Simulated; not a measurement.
# Pb2Dy2Au2, r2SCAN +U: a self-consistent calculation at fixed positions

Program: an electronic-structure code (development build), plane waves with its own PAW datasets. The cell is a slab in vacuum. It was generated, and needn't be a real material.

## Input

Lengths are in Å, energies in eV and positions fractional. Keys for the starting density, mixing and convergence are left out.

```yaml
crystal:
  lattice:
    - [4.773281, 0.0, 0.0]
    - [0.007591, 4.994904, 0.0]
    - [0.0, 0.0, 22.09129136]
  atoms:
    - { symbol: Pb, position: [0.383343, 0.575304, 0.45395583] }
    - { symbol: Pb, position: [0.919655, 0.039234, 0.61067056] }
    - { symbol: Dy, position: [0.890479, 0.104768, 0.46617107], spin: 5.0 }
    - { symbol: Dy, position: [0.418005, 0.566286, 0.615233], spin: -5.0 }
    - { symbol: Au, position: [0.37824, 0.090085, 0.38476701] }
    - { symbol: Au, position: [0.866994, 0.55165, 0.53772575] }
kpoints:
  mp_grid: { grid: [4, 4, 1], shift: [0.0, 0.0, 0.0] }
magnetization:
  spin_polarized: true
scf:
  occupations: { method: fermi_dirac, width: 0.0142 }
hamiltonian:
  pseudopotentials: { kind: paw }
  xc: r2scan
  hubbard: { projectors: atomic, sites: [{ species: Dy, l: f, u_eff: 5.37 }] }
efield:
  axis: 3
  dipole_correction: true
basis:
  ecutwfc: 500
```

## Result

- Free energy: -71405.2071 eV per cell, -11900.8679 eV per atom (its zero depends on the PAW datasets)
- Energy extrapolated to zero smearing: -71405.2061 eV per cell
- Valence electrons: 106
- k-points at the start of the run: 10
- Spin: collinear
- Total spin moment of the cell: about 0.9 μB

Electrons near each atom are the smooth valence density's integral over a sphere (radii in Å: Pb 1.40, Dy 1.40, Au 1.40). The spheres may overlap, only waves up to 11 Å⁻¹ are summed, and the values aren't ionic charges. The spin moments are the program's own, from other spheres that don't overlap.

| Atom | Electrons | Spin moment, μB |
|---|---|---|
| Pb 1 | 12.08 | 0.00 |
| Pb 2 | 12.10 | -0.01 |
| Dy 3 | 17.65 | 5.08 |
| Dy 4 | 17.85 | -4.22 |
| Au 5 | 17.80 | 0.00 |
| Au 6 | 18.02 | 0.00 |

Long-wave Fourier components of the smooth valence density, as the integral over the cell of the density times exp(-iG·r), in electrons:

| h k l | d, Å | Re | Im |
|---|---|---|---|
| 0 0 1 | 22.091 | -90.4 | 5.78 |
| 0 0 2 | 11.046 | 51.7 | -7.15 |
| 0 0 3 | 7.364 | -9.55 | 2.70 |
| 0 0 4 | 5.523 | -17.8 | 5.44 |
| 0 1 0 | 4.995 | -2.83 | -4.46 |
| 0 1 1 | 4.872 | -5.55 | -11.6 |
| 0 1 -1 | 4.872 | 14.4 | 18.5 |
| 1 0 0 | 4.773 | -0.96 | 1.07 |
| 1 0 1 | 4.666 | -10.6 | 2.05 |
| 1 0 -1 | 4.666 | 4.93 | -10.5 |
| 0 1 2 | 4.551 | 7.57 | 22.5 |
| 0 1 -2 | 4.551 | -23.3 | -24.7 |
| 0 0 5 | 4.418 | 22.6 | -13.3 |
| 1 0 2 | 4.382 | 24.4 | 1.78 |

This state isn't known to be the ground state. An open f shell has many self-consistent states, and a run often ends in a higher one.
